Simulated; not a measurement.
# BaF6Cr, PBEsol: a self-consistent calculation at fixed positions

Program: an electronic-structure code (development build), plane waves with its own PAW datasets. The cell is disordered. It was generated, and needn't be a real material.

## Input

Lengths are in Å, energies in eV and positions fractional. Keys for the starting density, mixing and convergence are left out.

```yaml
crystal:
  lattice:
    - [5.236358, -1.07741, 0.049705]
    - [-0.478912, 4.965456, 0.029119]
    - [0.341161, -0.316347, 4.660888]
  atoms:
    - { symbol: Ba, position: [0.211344, 0.150249, 0.431213] }
    - { symbol: F, position: [0.747952, 0.496004, 0.351018] }
    - { symbol: F, position: [0.586164, 0.867839, 0.564252] }
    - { symbol: F, position: [0.863469, 0.943831, 0.953484] }
    - { symbol: F, position: [0.551784, 0.682949, 0.913014] }
    - { symbol: F, position: [0.636725, 0.356687, 0.8539] }
    - { symbol: F, position: [0.454422, 0.995156, 0.894702] }
    - { symbol: Cr, position: [0.071313, 0.587225, 0.96394] }
kpoints:
  mp_grid: { grid: [4, 4, 4], shift: [0.0, 0.5, 0.5] }
magnetization:
  spin_polarized: false
scf:
  occupations: { method: fermi_dirac }
  lower_state_search: "off"
hamiltonian:
  pseudopotentials: { kind: paw }
  xc: pbesol
basis:
  ecutwfc: 420
```

## Result

- Free energy: -14001.9101 eV per cell, -1750.2388 eV per atom (its zero depends on the PAW datasets)
- Energy extrapolated to zero smearing: -14001.6537 eV per cell
- Valence electrons: 66
- k-points at the start of the run: 32
- Spin: not polarised

Electrons near each atom are the smooth valence density's integral over a sphere (radii in Å: Ba 1.40, F 0.96, Cr 1.40). The spheres may overlap, only waves up to 11 Å⁻¹ are summed, and the values aren't ionic charges.

| Atom | Electrons |
|---|---|
| Ba 1 | 7.28 |
| F 2 | 6.56 |
| F 3 | 6.58 |
| F 4 | 6.58 |
| F 5 | 6.54 |
| F 6 | 6.54 |
| F 7 | 6.59 |
| Cr 8 | 12.58 |

Long-wave Fourier components of the smooth valence density, as its integral over the cell times exp(-iG·r), in electrons:

| h k l | d, Å | Re | Im |
|---|---|---|---|
| 1 0 0 | 5.094 | -5.74 | 8.70 |
| 0 1 0 | 4.763 | -2.45 | 8.78 |
| 0 0 1 | 4.659 | 16.2 | 11.2 |
| 1 -1 0 | 4.127 | -4.67 | -3.38 |
| 1 0 1 | 3.579 | 3.11 | -7.97 |
| 0 1 -1 | 3.404 | -0.99 | 3.77 |
| 1 0 -1 | 3.312 | 6.63 | 8.28 |
| 0 1 1 | 3.262 | -8.81 | 12.0 |
| 1 -1 1 | 3.255 | -13.3 | -4.54 |
| 1 1 0 | 3.064 | -9.59 | -3.71 |
| 1 -1 -1 | 2.947 | -3.22 | 4.42 |
| 1 1 1 | 2.583 | -0.99 | 11.6 |
| 2 -1 0 | 2.578 | 0.26 | 3.18 |
| 2 0 0 | 2.547 | 7.02 | -12.2 |

This state isn't known to be the ground state.
